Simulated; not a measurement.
# Mo2S4, a composed functional: a self-consistent calculation at fixed positions

Program: an electronic-structure code (development build), plane waves with its own PAW datasets. The cell matches entry 1011286 of the Crystallography Open Database, at 1.034 times its volume per atom.

## Input

Lengths are in Å, energies in eV and positions fractional. Keys for the starting density, mixing and convergence are left out.

```yaml
crystal:
  lattice:
    - [3.17475402, 0.0, 0.0]
    - [-1.58737701, 2.74941787, 0.0]
    - [0.0, 0.0, 12.66868405]
  atoms:
    - { symbol: Mo, position: [0.3333, 0.6667, 0.25] }
    - { symbol: Mo, position: [0.6666, 0.3333, 0.75] }
    - { symbol: S, position: [0.3333, 0.6667, 0.625] }
    - { symbol: S, position: [0.6666, 0.3333, 0.125] }
    - { symbol: S, position: [0.3333, 0.6667, 0.875] }
    - { symbol: S, position: [0.6667, 0.3334, 0.375] }
kpoints:
  mp_grid: { grid: [7, 7, 2], shift: [0.0, 0.0, 0.0] }
magnetization:
  spin_polarized: false
scf:
  occupations: { method: fermi_dirac, width: 0.0144 }
  lower_state_search: "off"
hamiltonian:
  pseudopotentials: { kind: paw }
  xc:
    exchange: { pbe: { weight: 1.0, kappa: 1.278, mu: 0.1761 } }
    correlation: lyp
basis:
  ecutwfc: 420
```

## Result

- Free energy: -13445.6407 eV per cell, -2240.9401 eV per atom (its zero depends on the PAW datasets)
- Energy extrapolated to zero smearing: -13445.6407 eV per cell
- Valence electrons: 52
- k-points at the start of the run: 50
- Spin: not polarised

Electrons near each atom are the smooth valence density's integral over a sphere (radii in Å: Mo 1.40, S 1.32). The spheres may overlap, only waves up to 11 Å⁻¹ are summed, and the values aren't ionic charges.

| Atom | Electrons |
|---|---|
| Mo 1 | 12.88 |
| Mo 2 | 12.88 |
| S 3 | 5.47 |
| S 4 | 5.47 |
| S 5 | 5.47 |
| S 6 | 5.47 |

Long-wave Fourier components of the smooth valence density, as its integral over the cell times exp(-iG·r), in electrons:

| h k l | d, Å | Re | Im |
|---|---|---|---|
| 0 0 2 | 6.334 | -23.9 | 0.00 |
| 0 0 4 | 3.167 | 4.92 | 0.00 |
| 0 1 0 | 2.749 | -11.5 | 0.00 |
| 1 0 0 | 2.749 | -11.5 | 0.00 |
| 1 -1 0 | 2.749 | -11.5 | 0.00 |
| 0 1 1 | 2.687 | 6.54 | 0.00 |
| 0 1 -1 | 2.687 | -6.54 | 0.00 |
| 1 0 1 | 2.687 | -6.54 | 0.00 |
| 1 0 -1 | 2.687 | 6.54 | 0.00 |
| 1 -1 1 | 2.687 | 6.54 | 0.00 |
| 1 -1 -1 | 2.687 | -6.54 | 0.00 |
| 0 1 2 | 2.522 | 6.24 | 0.00 |
| 0 1 -2 | 2.522 | 6.25 | 0.00 |
| 1 0 2 | 2.522 | 6.25 | 0.00 |

This state isn't known to be the ground state.
